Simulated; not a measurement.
# Tb8Pt2O6, r2SCAN: a self-consistent calculation at fixed positions

Program: an electronic-structure code (development build), plane waves with its own PAW datasets. The cell is a known structure type with other elements put in, at an estimated volume, with no exact symmetry. It was generated, and needn't be a real material.

## Input

Lengths are in Å, energies in eV and positions fractional. Keys for the starting density, mixing and convergence are left out.

```yaml
crystal:
  lattice:
    - [8.686798, 0.0, 0.0]
    - [-2.403536, 6.183882, 0.0]
    - [0.001067, -3.046299, 5.333047]
  atoms:
    - { symbol: Tb, position: [0.2906, 0.8254, 0.7351] }
    - { symbol: Tb, position: [0.1015, 0.6579, 0.193] }
    - { symbol: Tb, position: [0.1977, 0.2681, 0.6278] }
    - { symbol: Pt, position: [0.0, 0.0, 0.0] }
    - { symbol: O, position: [0.8589, 0.6693, 0.9859] }
    - { symbol: O, position: [0.5462, 0.9114, 0.5592] }
    - { symbol: O, position: [0.0815, 0.32, 0.3039] }
    - { symbol: Tb, position: [0.7904, 0.8233, 0.3956] }
    - { symbol: Tb, position: [0.5999, 0.6585, 0.7692] }
    - { symbol: Tb, position: [0.3782, 0.4597, 0.225] }
    - { symbol: Tb, position: [0.6982, 0.2677, 0.948] }
    - { symbol: O, position: [0.3614, 0.6688, 0.9918] }
    - { symbol: O, position: [0.0474, 0.9088, 0.6593] }
    - { symbol: O, position: [0.5827, 0.3219, 0.3261] }
    - { symbol: Tb, position: [0.8808, 0.4569, 0.5403] }
    - { symbol: Pt, position: [0.4998, 0.0001, 0.3017] }
kpoints:
  mp_grid: { grid: [3, 4, 4], shift: [0.0, 0.5, 0.0] }
magnetization:
  spin_polarized: false
scf:
  occupations: { method: fermi_dirac }
  lower_state_search: standard
hamiltonian:
  pseudopotentials: { kind: paw }
  xc: r2scan
basis:
  ecutwfc: 500
```

## Result

- Free energy: -108104.9536 eV per cell, -6756.5596 eV per atom (its zero depends on the PAW datasets)
- Energy extrapolated to zero smearing: -108104.4914 eV per cell
- Valence electrons: 224
- k-points at the start of the run: 24
- Spin: not polarised

Electrons near each atom are the smooth valence density's integral over a sphere (radii in Å: Tb 1.40, Pt 1.40, O 0.95). The spheres may overlap, only waves up to 11 Å⁻¹ are summed, and the values aren't ionic charges.

| Atom | Electrons |
|---|---|
| Tb 1 | 16.96 |
| Tb 2 | 16.91 |
| Tb 3 | 16.92 |
| Pt 4 | 17.34 |
| O 5 | 5.72 |
| O 6 | 5.72 |
| O 7 | 5.73 |
| Tb 8 | 16.95 |
| Tb 9 | 16.91 |
| Tb 10 | 16.95 |
| Tb 11 | 16.92 |
| O 12 | 5.73 |
| O 13 | 5.73 |
| O 14 | 5.73 |
| Tb 15 | 16.94 |
| Pt 16 | 17.35 |

Long-wave Fourier components of the smooth valence density, as its integral over the cell times exp(-iG·r), in electrons:

| h k l | d, Å | Re | Im |
|---|---|---|---|
| 1 0 0 | 7.929 | 0.06 | -0.30 |
| 1 -1 0 | 5.643 | -0.32 | 0.51 |
| 0 1 0 | 5.370 | -7.52 | 20.6 |
| 0 0 1 | 5.333 | -6.48 | -5.28 |
| 0 1 -1 | 5.330 | 7.65 | -4.63 |
| 1 0 -1 | 4.909 | 1.90 | -3.18 |
| 1 -1 1 | 4.909 | 3.38 | 1.24 |
| 2 -1 0 | 4.085 | 31.3 | -15.4 |
| 1 0 1 | 4.061 | 1.15 | 0.71 |
| 1 1 -1 | 4.058 | 0.72 | -0.82 |
| 2 0 0 | 3.965 | 2.06 | -6.22 |
| 1 1 0 | 3.786 | -0.02 | -0.28 |
| 2 -1 1 | 3.544 | 20.3 | -4.40 |
| 2 0 -1 | 3.544 | -3.83 | 19.0 |

This state isn't known to be the ground state.
